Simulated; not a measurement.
# LaBi2O4Br, revPBE: a self-consistent calculation at fixed positions

Program: an electronic-structure code (development build), plane waves with its own PAW datasets. The cell is a known structure type with other elements put in, at an estimated volume. It was generated, and needn't be a real material.

## Input

Lengths are in Å, energies in eV and positions fractional. Keys for the starting density, mixing and convergence are left out.

```yaml
crystal:
  lattice:
    - [3.953165, 0.0, 0.0]
    - [0.0, 3.953165, 0.0]
    - [0.0, 0.0, 9.540555]
  atoms:
    - { symbol: La, position: [0.0, 0.0, 0.0] }
    - { symbol: Bi, position: [0.5, 0.5, 0.7344] }
    - { symbol: Bi, position: [0.5, 0.5, 0.2656] }
    - { symbol: O, position: [0.5, 0.0, 0.847] }
    - { symbol: O, position: [0.0, 0.5, 0.847] }
    - { symbol: O, position: [0.5, 0.0, 0.153] }
    - { symbol: O, position: [0.0, 0.5, 0.153] }
    - { symbol: Br, position: [0.0, 0.0, 0.5] }
kpoints:
  mp_grid: { grid: [5, 5, 2], shift: [0.5, 0.5, 0.0] }
magnetization:
  spin_polarized: false
scf:
  occupations: { method: fermi_dirac }
  lower_state_search: "off"
hamiltonian:
  pseudopotentials: { kind: paw }
  xc: revpbe
basis:
  ecutwfc: 420
```

## Result

- Free energy: -36140.0609 eV per cell, -4517.5076 eV per atom (its zero depends on the PAW datasets)
- Energy extrapolated to zero smearing: -36140.0609 eV per cell
- Valence electrons: 72
- k-points at the start of the run: 12
- Spin: not polarised

Electrons near each atom are the smooth valence density's integral over a sphere (radii in Å: La 1.40, Bi 1.40, O 0.95, Br 1.40). The spheres may overlap, only waves up to 11 Å⁻¹ are summed, and the values aren't ionic charges.

| Atom | Electrons |
|---|---|
| La 1 | 8.33 |
| Bi 2 | 12.69 |
| Bi 3 | 12.69 |
| O 4 | 5.70 |
| O 5 | 5.70 |
| O 6 | 5.70 |
| O 7 | 5.70 |
| Br 8 | 6.06 |

Long-wave Fourier components of the smooth valence density, as its integral over the cell times exp(-iG·r), in electrons:

| h k l | d, Å | Re | Im |
|---|---|---|---|
| 0 0 1 | 9.541 | 14.0 | 0.00 |
| 0 0 2 | 4.770 | -17.2 | 0.00 |
| 0 1 0 | 3.953 | -9.43 | 0.00 |
| 1 0 0 | 3.953 | -9.43 | 0.00 |
| 0 1 1 | 3.652 | 3.50 | 0.00 |
| 0 1 -1 | 3.652 | 3.50 | 0.00 |
| 1 0 1 | 3.652 | 3.50 | 0.00 |
| 1 0 -1 | 3.652 | 3.50 | 0.00 |
| 0 0 3 | 3.180 | -12.1 | 0.00 |
| 0 1 2 | 3.044 | 22.8 | 0.00 |
| 0 1 -2 | 3.044 | 22.8 | 0.00 |
| 1 0 2 | 3.044 | 22.8 | 0.00 |
| 1 0 -2 | 3.044 | 22.8 | 0.00 |
| 1 1 0 | 2.795 | 3.24 | 0.00 |

This state isn't known to be the ground state.
